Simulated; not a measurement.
# Si4Cr2, LDA with spin-orbit coupling: a self-consistent calculation at fixed positions

Program: an electronic-structure code (development build), plane waves with its own PAW datasets. The cell is a known structure type with other elements put in, at an estimated volume. It was generated, and needn't be a real material.

## Input

Lengths are in Å, energies in eV and positions fractional. Keys for the starting density, mixing and convergence are left out.

```yaml
crystal:
  lattice:
    - [3.55705, 0.0, 0.0]
    - [1.778525, -7.028584, 0.0]
    - [0.0, 0.0, -3.530109]
  atoms:
    - { symbol: Si, position: [0.75, 0.5, 0.75] }
    - { symbol: Si, position: [0.25, 0.5, 0.25] }
    - { symbol: Cr, position: [0.106, 0.788, 0.75], spin: 3, spin_axis: [-0.03538, -0.66788, 0.74342] }
    - { symbol: Cr, position: [0.894, 0.212, 0.25], spin: 3, spin_axis: [-0.69551, 0.07711, -0.71436] }
    - { symbol: Si, position: [0.441, 0.118, 0.75] }
    - { symbol: Si, position: [0.559, 0.882, 0.25] }
kpoints:
  mp_grid: { grid: [5, 3, 5], shift: [0.0, 0.0, 0.5] }
magnetization:
  noncollinear: true
  spin_orbit: true
scf:
  occupations: { method: fermi_dirac }
hamiltonian:
  pseudopotentials: { kind: paw_fr }
  xc: lda
basis:
  ecutwfc: 420
```

## Result

- Free energy: -9080.1598 eV per cell, -1513.3600 eV per atom (its zero depends on the PAW datasets)
- Energy extrapolated to zero smearing: -9080.1243 eV per cell
- Valence electrons: 44
- k-points at the start of the run: 75
- Spin: spinor wavefunctions
- Total spin moment of the cell: about (0.0, 0.0, 0.0) μB

Electrons near each atom are the smooth valence density's integral over a sphere (radii in Å: Si 1.40, Cr 1.40). The spheres may overlap, only waves up to 11 Å⁻¹ are summed, and the values aren't ionic charges. The spin moments are the program's own, under a smooth weight round each atom that overlaps its neighbours', so an atom can show some of a neighbour's spin and they needn't add up to the total.

| Atom | Electrons | Spin moment (x, y, z), μB |
|---|---|---|
| Si 1 | 3.50 | 0.00, 0.00, 0.01 |
| Si 2 | 3.50 | 0.00, 0.00, -0.01 |
| Cr 3 | 13.41 | 0.63, -0.73, 1.41 |
| Cr 4 | 13.41 | -0.65, 0.72, -1.41 |
| Si 5 | 3.49 | 0.01, -0.01, 0.01 |
| Si 6 | 3.49 | -0.01, 0.01, -0.01 |

Long-wave Fourier components of the smooth valence density, as the integral over the cell of the density times exp(-iG·r), in electrons:

| h k l | d, Å | Re | Im |
|---|---|---|---|
| 0 1 0 | 7.029 | 4.42 | 0.00 |
| 0 2 0 | 3.514 | -15.0 | 0.00 |
| 1 0 0 | 3.448 | 13.3 | 0.00 |
| 1 1 0 | 3.448 | 13.3 | 0.00 |
| 0 1 1 | 3.155 | -17.3 | 0.00 |
| 0 1 -1 | 3.155 | 17.3 | 0.00 |
| 1 2 0 | 2.833 | -8.38 | 0.00 |
| 1 -1 0 | 2.833 | -8.38 | 0.00 |
| 0 2 1 | 2.491 | -6.37 | 0.00 |
| 0 2 -1 | 2.491 | 6.37 | 0.00 |
| 1 0 1 | 2.467 | 9.35 | 0.00 |
| 1 0 -1 | 2.467 | -9.35 | 0.00 |
| 1 1 1 | 2.467 | -9.35 | 0.00 |
| 1 1 -1 | 2.467 | 9.35 | 0.00 |

This state isn't known to be the ground state.
